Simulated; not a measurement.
# KLaO2, r2SCANh: a self-consistent calculation at fixed positions

Program: an electronic-structure code (development build), plane waves with its own PAW datasets. The cell is strained, with displaced atoms. It was generated, and needn't be a real material.

## Input

Lengths are in Å, energies in eV and positions fractional. Keys for the starting density, mixing and convergence are left out.

```yaml
crystal:
  lattice:
    - [3.568969, -0.027355, -0.050524]
    - [-1.808175, 3.201463, 0.056266]
    - [-1.877544, 1.136616, 6.195662]
  atoms:
    - { symbol: K, position: [0.947944, 0.976942, 0.99518] }
    - { symbol: La, position: [0.510046, 0.467921, 0.49082] }
    - { symbol: O, position: [0.21085, 0.783456, 0.712418] }
    - { symbol: O, position: [0.732828, 0.252369, 0.271133] }
kpoints:
  mp_grid: { grid: [4, 4, 2], shift: [0, 0, 0] }
magnetization:
  spin_polarized: false
scf:
  occupations: { method: fermi_dirac }
hamiltonian:
  pseudopotentials: { kind: paw }
  xc: r2scanh
basis:
  ecutwfc: 500
```

## Result

The hybrid ran on the mesh above. Its free energy and density were then corrected to a 6×6×3 mesh, by adding the change that an r2SCAN run showed between the two meshes.

- Free energy: -8949.7399 eV per cell, -2237.4350 eV per atom (its zero depends on the PAW datasets)
- Valence electrons: 32
- k-points at the start of the run: 20
- Spin: not polarised

Electrons near each atom are the smooth valence density's integral over a sphere (radii in Å: K 1.40, La 1.40, O 0.95). The spheres may overlap, only waves up to 11 Å⁻¹ are summed, and the values aren't ionic charges.

| Atom | Electrons |
|---|---|
| K 1 | 7.93 |
| La 2 | 8.28 |
| O 3 | 5.68 |
| O 4 | 5.69 |

Long-wave Fourier components of the smooth valence density, as the integral over the cell of the density times exp(-iG·r), in electrons:

| h k l | d, Å | Re | Im |
|---|---|---|---|
| 0 0 1 | 6.157 | -2.80 | -0.35 |
| 0 1 0 | 3.131 | 1.92 | -0.22 |
| 1 -1 -1 | 3.106 | 1.29 | 2.19 |
| 0 0 2 | 3.079 | 0.66 | -0.10 |
| 1 0 0 | 3.044 | 1.39 | 2.03 |
| 0 1 1 | 3.031 | -0.27 | 2.51 |
| 1 0 -1 | 2.947 | -0.34 | -0.15 |
| 1 -1 0 | 2.937 | 0.05 | -2.69 |
| 1 -1 -2 | 2.634 | 15.5 | 0.91 |
| 0 1 -1 | 2.600 | 15.3 | -0.38 |
| 1 0 1 | 2.553 | 14.7 | 3.28 |
| 0 1 2 | 2.437 | 3.53 | -0.03 |
| 1 0 -2 | 2.389 | 3.56 | 1.65 |
| 1 -1 1 | 2.350 | 3.81 | 2.18 |

This state isn't known to be the ground state.
